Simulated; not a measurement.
# Sr7F16, PBE: a self-consistent calculation at fixed positions

Program: an electronic-structure code (development build), plane waves with its own PAW datasets. The cell is a crystal's, with a point defect. It was generated, and needn't be a real material.

## Input

Lengths are in Å, energies in eV and positions fractional. Keys for the starting density, mixing and convergence are left out.

```yaml
crystal:
  lattice:
    - [0.0, 5.83207651, 5.83207651]
    - [5.83207651, 0.0, 5.83207651]
    - [5.83207651, 5.83207651, 0.0]
  atoms:
    - { symbol: Sr, position: [0.0, 0.0, 0.5] }
    - { symbol: Sr, position: [0.0, 0.5, 0.0] }
    - { symbol: Sr, position: [0.0, 0.5, 0.5] }
    - { symbol: Sr, position: [0.5, 0.0, 0.0] }
    - { symbol: Sr, position: [0.5, 0.0, 0.5] }
    - { symbol: Sr, position: [0.5, 0.5, 0.0] }
    - { symbol: Sr, position: [0.5, 0.5, 0.5] }
    - { symbol: F, position: [0.123387512, 0.123387512, 0.123387512], spin: 0.25 }
    - { symbol: F, position: [0.123387512, 0.123387512, 0.629837463], spin: 0.25 }
    - { symbol: F, position: [0.123387512, 0.629837463, 0.123387512], spin: 0.25 }
    - { symbol: F, position: [0.125, 0.625, 0.625] }
    - { symbol: F, position: [0.629837463, 0.123387512, 0.123387512], spin: 0.25 }
    - { symbol: F, position: [0.625, 0.125, 0.625] }
    - { symbol: F, position: [0.625, 0.625, 0.125] }
    - { symbol: F, position: [0.625, 0.625, 0.625] }
    - { symbol: F, position: [0.375, 0.375, 0.375] }
    - { symbol: F, position: [0.375, 0.375, 0.875] }
    - { symbol: F, position: [0.375, 0.875, 0.375] }
    - { symbol: F, position: [0.370162537, 0.876612488, 0.876612488], spin: 0.25 }
    - { symbol: F, position: [0.875, 0.375, 0.375] }
    - { symbol: F, position: [0.876612488, 0.370162537, 0.876612488], spin: 0.25 }
    - { symbol: F, position: [0.876612488, 0.876612488, 0.370162537], spin: 0.25 }
    - { symbol: F, position: [0.876612488, 0.876612488, 0.876612488], spin: 0.25 }
kpoints:
  mp_grid: { grid: [3, 3, 3], shift: [0.0, 0.0, 0.0] }
magnetization:
  spin_polarized: true
scf:
  occupations: { method: fermi_dirac, width: 0.0719 }
hamiltonian:
  pseudopotentials: { kind: paw }
  xc: pbe
basis:
  ecutwfc: 420
```

## Result

- Free energy: -37779.5066 eV per cell, -1642.5872 eV per atom (its zero depends on the PAW datasets)
- Energy extrapolated to zero smearing: -37779.3738 eV per cell
- Valence electrons: 182
- k-points at the start of the run: 4
- Spin: collinear
- Total spin moment of the cell: about 2.0 μB

Electrons near each atom are the smooth valence density's integral over a sphere (radii in Å: Sr 1.40, F 0.96). The spheres may overlap, only waves up to 11 Å⁻¹ are summed, and the values aren't ionic charges. The spin moments are the program's own, from other spheres that don't overlap.

| Atom | Electrons | Spin moment, μB |
|---|---|---|
| Sr 1 | 8.04 | 0.00 |
| Sr 2 | 8.04 | 0.00 |
| Sr 3 | 8.04 | 0.00 |
| Sr 4 | 8.04 | 0.00 |
| Sr 5 | 8.04 | 0.00 |
| Sr 6 | 8.04 | 0.00 |
| Sr 7 | 8.04 | 0.00 |
| F 8 | 6.61 | 0.22 |
| F 9 | 6.61 | 0.22 |
| F 10 | 6.61 | 0.22 |
| F 11 | 6.71 | 0.02 |
| F 12 | 6.61 | 0.22 |
| F 13 | 6.71 | 0.02 |
| F 14 | 6.71 | 0.02 |
| F 15 | 6.71 | 0.02 |
| F 16 | 6.71 | 0.02 |
| F 17 | 6.71 | 0.02 |
| F 18 | 6.71 | 0.02 |
| F 19 | 6.61 | 0.22 |
| F 20 | 6.71 | 0.02 |
| F 21 | 6.61 | 0.22 |
| F 22 | 6.61 | 0.22 |
| F 23 | 6.61 | 0.22 |

Long-wave Fourier components of the smooth valence density, as its integral over the cell times exp(-iG·r), in electrons:

| h k l | d, Å | Re | Im |
|---|---|---|---|
| 0 0 1 | 6.734 | -7.46 | 0.00 |
| 0 1 0 | 6.734 | -7.46 | 0.00 |
| 1 0 0 | 6.734 | -7.46 | 0.00 |
| 1 1 1 | 6.734 | -7.46 | 0.00 |
| 0 1 1 | 5.832 | -6.43 | 0.00 |
| 1 0 1 | 5.832 | -6.43 | 0.00 |
| 1 1 0 | 5.832 | -6.43 | 0.00 |
| 0 1 -1 | 4.124 | -6.24 | 0.00 |
| 1 0 -1 | 4.124 | -6.24 | 0.00 |
| 1 1 2 | 4.124 | -6.24 | 0.00 |
| 1 2 1 | 4.124 | -6.24 | 0.00 |
| 1 -1 0 | 4.124 | -6.24 | 0.00 |
| 2 1 1 | 4.124 | -6.24 | 0.00 |
| 0 1 2 | 3.517 | -5.16 | 0.00 |

This state isn't known to be the ground state.
